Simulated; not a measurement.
# Sr8Ti4O16, PBE: a self-consistent calculation at fixed positions

Program: an electronic-structure code (development build), plane waves with its own PAW datasets. The cell is disordered. It was generated, and needn't be a real material.

## Input

Lengths are in Å, energies in eV and positions fractional. Keys for the starting density, mixing and convergence are left out.

```yaml
crystal:
  lattice:
    - [6.774397, -1.016756, 0.205647]
    - [-1.348654, 9.298805, 1.245096]
    - [0.59235, 0.23494, 6.544462]
  atoms:
    - { symbol: Sr, position: [0.903532, 0.952356, 0.173145] }
    - { symbol: Sr, position: [0.758471, 0.513821, 0.420807] }
    - { symbol: Sr, position: [0.482214, 0.623166, 0.894954] }
    - { symbol: Sr, position: [0.295388, 0.272044, 0.009948] }
    - { symbol: Sr, position: [0.141306, 0.459222, 0.647244] }
    - { symbol: Sr, position: [0.085007, 0.705299, 0.022299] }
    - { symbol: Sr, position: [0.979417, 0.10383, 0.684061] }
    - { symbol: Sr, position: [0.324934, 0.816511, 0.550615] }
    - { symbol: Ti, position: [0.599775, 0.135727, 0.496889] }
    - { symbol: Ti, position: [0.621726, 0.123569, 0.967842] }
    - { symbol: Ti, position: [0.760162, 0.436927, 0.927363] }
    - { symbol: Ti, position: [0.881509, 0.787661, 0.620471] }
    - { symbol: O, position: [0.329273, 0.126327, 0.745507] }
    - { symbol: O, position: [0.821486, 0.178959, 0.205853] }
    - { symbol: O, position: [0.693478, 0.926177, 0.5049] }
    - { symbol: O, position: [0.491651, 0.62086, 0.527564] }
    - { symbol: O, position: [0.243685, 0.495064, 0.275413] }
    - { symbol: O, position: [0.39448, 0.765118, 0.177411] }
    - { symbol: O, position: [0.191133, 0.077621, 0.319573] }
    - { symbol: O, position: [0.03163, 0.203817, 0.313855] }
    - { symbol: O, position: [0.119532, 0.454405, 0.08176] }
    - { symbol: O, position: [0.540855, 0.924735, 0.217953] }
    - { symbol: O, position: [0.286395, 0.969296, 0.97822] }
    - { symbol: O, position: [0.402747, 0.4135, 0.377543] }
    - { symbol: O, position: [0.343111, 0.229134, 0.371175] }
    - { symbol: O, position: [0.237338, 0.933398, 0.235103] }
    - { symbol: O, position: [0.323536, 0.280846, 0.597026] }
    - { symbol: O, position: [0.792809, 0.777462, 0.956485] }
kpoints:
  mp_grid: { grid: [3, 2, 3], shift: [0.5, 0.0, 0.5] }
magnetization:
  spin_polarized: false
scf:
  occupations: { method: cold, width: 0.1431 }
  lower_state_search: "off"
hamiltonian:
  pseudopotentials: { kind: paw }
  xc: pbe
basis:
  ecutwfc: 420
```

## Result

- Free energy: -47398.7587 eV per cell, -1692.8128 eV per atom (its zero depends on the PAW datasets)
- Energy extrapolated to zero smearing: -47398.7520 eV per cell
- Valence electrons: 224
- k-points at the start of the run: 10
- Spin: not polarised

Electrons near each atom are the smooth valence density's integral over a sphere (radii in Å: Sr 1.40, Ti 1.40, O 0.95). The spheres may overlap, only waves up to 11 Å⁻¹ are summed, and the values aren't ionic charges.

| Atom | Electrons |
|---|---|
| Sr 1 | 8.38 |
| Sr 2 | 8.20 |
| Sr 3 | 8.34 |
| Sr 4 | 8.35 |
| Sr 5 | 8.30 |
| Sr 6 | 8.35 |
| Sr 7 | 8.29 |
| Sr 8 | 8.30 |
| Ti 9 | 10.67 |
| Ti 10 | 10.80 |
| Ti 11 | 10.76 |
| Ti 12 | 10.79 |
| O 13 | 5.60 |
| O 14 | 5.56 |
| O 15 | 5.61 |
| O 16 | 5.59 |
| O 17 | 5.51 |
| O 18 | 5.50 |
| O 19 | 5.61 |
| O 20 | 5.54 |
| O 21 | 5.58 |
| O 22 | 5.56 |
| O 23 | 5.54 |
| O 24 | 5.58 |
| O 25 | 5.62 |
| O 26 | 5.57 |
| O 27 | 5.67 |
| O 28 | 5.62 |

Long-wave Fourier components of the smooth valence density, as its integral over the cell times exp(-iG·r), in electrons:

| h k l | d, Å | Re | Im |
|---|---|---|---|
| 0 1 0 | 8.920 | 14.5 | -9.31 |
| 1 0 0 | 6.484 | -9.94 | -12.6 |
| 0 0 1 | 6.409 | -2.73 | -13.3 |
| 1 -1 0 | 6.226 | 8.09 | 2.51 |
| 0 1 1 | 5.761 | -8.11 | -5.91 |
| 1 0 1 | 4.989 | -3.97 | 3.07 |
| 0 1 -1 | 4.783 | 1.92 | 14.5 |
| 1 1 0 | 4.617 | -10.0 | 10.2 |
| 1 -1 1 | 4.518 | -4.64 | -1.63 |
| 0 2 0 | 4.460 | 2.30 | -8.02 |
| 1 -1 -1 | 4.414 | -26.5 | -13.6 |
| 1 -2 0 | 4.346 | -3.88 | -4.29 |
| 1 0 -1 | 4.222 | 19.3 | 2.12 |
| 1 1 1 | 4.207 | -0.60 | -11.5 |

This state isn't known to be the ground state.
